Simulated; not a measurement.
# YSbCo, HSE06: a self-consistent calculation at fixed positions

Program: an electronic-structure code (development build), plane waves with its own PAW datasets. The cell is a known structure type with other elements put in, then strained and with its atoms displaced. It was generated, and needn't be a real material.

## Input

Lengths are in Å, energies in eV and positions fractional. Keys for the starting density, mixing and convergence are left out.

```yaml
crystal:
  lattice:
    - [0.017639, 3.199251, 3.217534]
    - [3.166173, 0.067797, 3.167375]
    - [3.199133, 3.182052, 0.034838]
  atoms:
    - { symbol: "Y", position: [0.516133, 0.503042, 0.518715] }
    - { symbol: Sb, position: [0.996083, 0.975706, 0.983253] }
    - { symbol: Co, position: [0.285405, 0.232627, 0.253863] }
kpoints:
  mp_grid: { grid: [3, 4, 3], shift: [0, 0, 0] }
magnetization:
  spin_polarized: false
scf:
  occupations: { method: cold, width: 0.0202 }
hamiltonian:
  pseudopotentials: { kind: paw }
  xc: hse06
basis:
  ecutwfc: 420
```

## Result

The hybrid ran on the mesh above. Its free energy and density were then corrected to a 5×5×5 mesh, by adding the change that a PBE run showed between the two meshes.

- Free energy: -15464.9641 eV per cell, -5154.9880 eV per atom (its zero depends on the PAW datasets)
- Valence electrons: 43
- k-points at the start of the run: 19
- Spin: not polarised

Electrons near each atom are the smooth valence density's integral over a sphere (radii in Å: Y 1.40, Sb 1.40, Co 1.39). The spheres may overlap, only waves up to 11 Å⁻¹ are summed, and the values aren't ionic charges.

| Atom | Electrons |
|---|---|
| Y 1 | 9.00 |
| Sb 2 | 13.29 |
| Co 3 | 16.89 |

Long-wave Fourier components of the smooth valence density, as its integral over the cell times exp(-iG·r), in electrons:

| h k l | d, Å | Re | Im |
|---|---|---|---|
| 1 1 1 | 3.705 | 5.58 | 18.3 |
| 1 0 0 | 3.677 | 0.83 | -12.7 |
| 0 0 1 | 3.651 | 3.54 | -12.0 |
| 0 1 0 | 3.600 | 5.28 | -12.0 |
| 1 1 0 | 3.174 | 1.69 | 2.45 |
| 0 1 1 | 3.174 | 1.47 | 0.48 |
| 1 0 1 | 3.156 | 1.93 | 3.19 |
| 2 1 1 | 2.269 | 19.8 | -2.88 |
| 1 1 2 | 2.256 | 20.0 | -0.37 |
| 1 0 -1 | 2.250 | 20.5 | -2.56 |
| 1 2 1 | 2.239 | 19.9 | 1.66 |
| 1 -1 0 | 2.220 | 19.8 | -4.53 |
| 0 1 -1 | 2.208 | 20.2 | 2.03 |
| 2 2 1 | 1.927 | 0.21 | -5.54 |

This state isn't known to be the ground state.
